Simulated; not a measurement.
# S6Rb2KCr, r2SCAN: a self-consistent calculation at fixed positions

Program: an electronic-structure code (development build), plane waves with its own PAW datasets. The cell is a known structure type with other elements put in, at an estimated volume. It was generated, and needn't be a real material.

## Input

Lengths are in Å, energies in eV and positions fractional. Keys for the starting density, mixing and convergence are left out.

```yaml
crystal:
  lattice:
    - [0.0, 4.891012, 4.891012]
    - [4.891012, 0.0, 4.891012]
    - [4.891012, 4.891012, 0.0]
  atoms:
    - { symbol: S, position: [0.78, 0.22, 0.22] }
    - { symbol: S, position: [0.22, 0.78, 0.22] }
    - { symbol: S, position: [0.22, 0.78, 0.78] }
    - { symbol: S, position: [0.78, 0.22, 0.78] }
    - { symbol: S, position: [0.22, 0.22, 0.78] }
    - { symbol: S, position: [0.78, 0.78, 0.22] }
    - { symbol: Rb, position: [0.25, 0.25, 0.25] }
    - { symbol: Rb, position: [0.75, 0.75, 0.75] }
    - { symbol: K, position: [0.5, 0.5, 0.5] }
    - { symbol: Cr, position: [0.0, 0.0, 0.0] }
kpoints:
  mp_grid: { grid: [3, 3, 3], shift: [0.0, 0.0, 0.0] }
magnetization:
  spin_polarized: false
scf:
  occupations: { method: fermi_dirac, width: 0.0497 }
  lower_state_search: "off"
hamiltonian:
  pseudopotentials: { kind: paw }
  xc: r2scan
basis:
  ecutwfc: 500
```

## Result

- Free energy: -16918.8508 eV per cell, -1691.8851 eV per atom (its zero depends on the PAW datasets)
- Energy extrapolated to zero smearing: -16918.8155 eV per cell
- Valence electrons: 77
- k-points at the start of the run: 4
- Spin: not polarised

Electrons near each atom are the smooth valence density's integral over a sphere (radii in Å: S 1.32, Rb 1.40, K 1.40, Cr 1.40). The spheres may overlap, only waves up to 11 Å⁻¹ are summed, and the values aren't ionic charges.

| Atom | Electrons |
|---|---|
| S 1 | 5.30 |
| S 2 | 5.30 |
| S 3 | 5.30 |
| S 4 | 5.30 |
| S 5 | 5.30 |
| S 6 | 5.30 |
| Rb 7 | 7.47 |
| Rb 8 | 7.47 |
| K 9 | 8.09 |
| Cr 10 | 14.69 |

Long-wave Fourier components of the smooth valence density, as its integral over the cell times exp(-iG·r), in electrons:

| h k l | d, Å | Re | Im |
|---|---|---|---|
| 0 0 1 | 5.648 | 10.2 | 0.00 |
| 0 1 0 | 5.648 | 10.2 | 0.00 |
| 1 0 0 | 5.648 | 10.2 | 0.00 |
| 1 1 1 | 5.648 | 10.2 | 0.00 |
| 0 1 1 | 4.891 | 15.3 | 0.00 |
| 1 0 1 | 4.891 | 15.3 | 0.00 |
| 1 1 0 | 4.891 | 15.3 | 0.00 |
| 1 2 1 | 3.458 | 20.0 | 0.00 |
| 1 -1 0 | 3.458 | 20.0 | 0.00 |
| 2 1 1 | 3.458 | 20.0 | 0.00 |
| 0 1 -1 | 3.458 | 20.0 | 0.00 |
| 1 0 -1 | 3.458 | 20.0 | 0.00 |
| 1 1 2 | 3.458 | 20.0 | 0.00 |
| 0 1 2 | 2.949 | 3.40 | 0.00 |

This state isn't known to be the ground state.
